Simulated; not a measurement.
# Na5ReO6, PBE +U: a self-consistent calculation at fixed positions

Program: an electronic-structure code (development build), plane waves with its own PAW datasets. The cell is strained, with displaced atoms. It was generated, and needn't be a real material.

## Input

Lengths are in Å, energies in eV and positions fractional. Keys for the starting density, mixing and convergence are left out.

```yaml
crystal:
  lattice:
    - [2.775978, 4.035636, 0.02577]
    - [2.749474, -4.018371, 0.057778]
    - [1.876188, 0.025292, -5.191192]
  atoms:
    - { symbol: Na, position: [0.674387, 0.345449, 0.979613] }
    - { symbol: Na, position: [0.339704, 0.669376, 0.996669] }
    - { symbol: Na, position: [0.836865, 0.190776, 0.489875] }
    - { symbol: Na, position: [0.175471, 0.833704, 0.506618] }
    - { symbol: Na, position: [0.50271, 0.51607, 0.493745] }
    - { symbol: Re, position: [0.002113, 0.999772, 0.004278] }
    - { symbol: O, position: [0.660039, 0.929993, 0.212276] }
    - { symbol: O, position: [0.059716, 0.331222, 0.787344] }
    - { symbol: O, position: [0.351809, 0.092529, 0.775323] }
    - { symbol: O, position: [0.907862, 0.636448, 0.214246] }
    - { symbol: O, position: [0.821371, 0.820993, 0.798573] }
    - { symbol: O, position: [0.216822, 0.2092, 0.202775] }
kpoints:
  mp_grid: { grid: [4, 4, 4], shift: [0.5, 0.5, 0.5] }
magnetization:
  spin_polarized: false
scf:
  occupations: { method: fermi_dirac }
  lower_state_search: "off"
hamiltonian:
  pseudopotentials: { kind: paw }
  xc: pbe
  hubbard:
    projectors: all-electron-ortho-atomic
    sites:
      - { species: Re, l: d, u_eff: 2.0 }
      - { species: O, l: p, u_eff: 3.92 }
basis:
  ecutwfc: 420
```

## Result

- Free energy: -21693.0747 eV per cell, -1807.7562 eV per atom (its zero depends on the PAW datasets)
- Energy extrapolated to zero smearing: -21693.0747 eV per cell
- Valence electrons: 96
- k-points at the start of the run: 32
- Spin: not polarised

Electrons near each atom are the smooth valence density's integral over a sphere (radii in Å: Na 1.40, Re 1.40, O 0.95). The spheres may overlap, only waves up to 11 Å⁻¹ are summed, and the values aren't ionic charges.

| Atom | Electrons |
|---|---|
| Na 1 | 9.16 |
| Na 2 | 8.96 |
| Na 3 | 8.76 |
| Na 4 | 8.74 |
| Na 5 | 8.83 |
| Re 6 | 16.75 |
| O 7 | 6.02 |
| O 8 | 6.03 |
| O 9 | 5.97 |
| O 10 | 5.96 |
| O 11 | 6.01 |
| O 12 | 5.90 |

Eigenvalues of the Hubbard occupation matrices (for one spin):

- Re 6 5d: 0.42 0.42 0.45 0.46 0.47
- O 7 2p: 0.85 0.85 0.87
- O 8 2p: 0.84 0.86 0.87
- O 9 2p: 0.85 0.87 0.88
- O 10 2p: 0.85 0.87 0.88
- O 11 2p: 0.83 0.85 0.89
- O 12 2p: 0.85 0.86 0.89

Long-wave Fourier components of the smooth valence density, as the integral over the cell of the density times exp(-iG·r), in electrons:

| h k l | d, Å | Re | Im |
|---|---|---|---|
| 0 0 1 | 5.219 | 11.8 | 0.42 |
| 1 0 0 | 4.390 | 9.77 | 0.82 |
| 0 1 0 | 4.376 | 8.60 | -1.10 |
| 1 -1 0 | 4.027 | 9.89 | -0.24 |
| 1 0 1 | 3.942 | 8.37 | 1.42 |
| 0 1 1 | 3.910 | 8.42 | 0.88 |
| 1 -1 1 | 3.200 | 6.33 | -0.63 |
| 1 -1 -1 | 3.176 | 4.00 | 0.58 |
| 0 1 -1 | 2.982 | -0.48 | -0.77 |
| 1 0 -1 | 2.977 | -0.14 | 0.15 |
| 1 1 1 | 2.717 | -1.96 | 3.15 |
| 1 1 0 | 2.612 | 16.8 | -2.69 |
| 0 0 2 | 2.609 | 15.7 | 1.82 |
| 1 0 2 | 2.580 | -6.57 | -1.01 |

This state isn't known to be the ground state.
